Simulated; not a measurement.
# SnNiCu2, a composed functional: a self-consistent calculation at fixed positions

Program: an electronic-structure code (development build), plane waves with its own PAW datasets. The cell is a known structure type with other elements put in, then strained and with its atoms displaced. It was generated, and needn't be a real material.

## Input

Lengths are in Å, energies in eV and positions fractional. Keys for the starting density, mixing and convergence are left out.

```yaml
crystal:
  lattice:
    - [0.045727, 3.009871, 3.138429]
    - [3.009579, 0.106664, 3.077492]
    - [3.179289, 3.118645, -0.063047]
  atoms:
    - { symbol: Sn, position: [0.478153, 0.50384, 0.507629] }
    - { symbol: Ni, position: [0.001344, 0.995218, 0.994752] }
    - { symbol: Cu, position: [0.253455, 0.249041, 0.25785] }
    - { symbol: Cu, position: [0.747132, 0.737578, 0.751275] }
kpoints:
  mp_grid: { grid: [5, 5, 5], shift: [0.0, 0.5, 0.0] }
magnetization:
  spin_polarized: false
scf:
  occupations: { method: fermi_dirac }
  lower_state_search: "off"
hamiltonian:
  pseudopotentials: { kind: paw }
  xc:
    exchange: { pbe: { weight: 1.0, kappa: 0.71, mu: 0.1185 } }
    correlation: pbe
basis:
  ecutwfc: 420
```

## Result

- Free energy: -24893.7674 eV per cell, -6223.4419 eV per atom (its zero depends on the PAW datasets)
- Energy extrapolated to zero smearing: -24893.7330 eV per cell
- Valence electrons: 70
- k-points at the start of the run: 63
- Spin: not polarised

Electrons near each atom are the smooth valence density's integral over a sphere (radii in Å: Sn 1.40, Ni 1.38, Cu 1.40). The spheres may overlap, only waves up to 11 Å⁻¹ are summed, and the values aren't ionic charges.

| Atom | Electrons |
|---|---|
| Sn 1 | 12.42 |
| Ni 2 | 17.49 |
| Cu 3 | 18.67 |
| Cu 4 | 18.67 |

Long-wave Fourier components of the smooth valence density, as the integral over the cell of the density times exp(-iG·r), in electrons:

| h k l | d, Å | Re | Im |
|---|---|---|---|
| 0 0 1 | 3.679 | 4.69 | 0.97 |
| 1 1 1 | 3.584 | 7.76 | 0.22 |
| 1 0 0 | 3.505 | 4.86 | -1.38 |
| 0 1 0 | 3.416 | 4.30 | 0.61 |
| 1 1 0 | 3.138 | -7.32 | 0.07 |
| 0 1 1 | 3.064 | -7.34 | -0.12 |
| 1 0 1 | 3.005 | -7.35 | 1.96 |
| 1 0 -1 | 2.237 | 41.9 | 1.28 |
| 1 1 2 | 2.226 | 41.7 | 0.68 |
| 2 1 1 | 2.172 | 40.8 | 1.90 |
| 0 1 -1 | 2.169 | 40.9 | 1.81 |
| 1 2 1 | 2.150 | 40.5 | 2.44 |
| 1 -1 0 | 2.073 | 39.4 | -0.57 |
| 1 1 -1 | 1.914 | 4.50 | -0.96 |

This state isn't known to be the ground state. Spin polarisation was switched off, and a magnetic state may lie much lower.
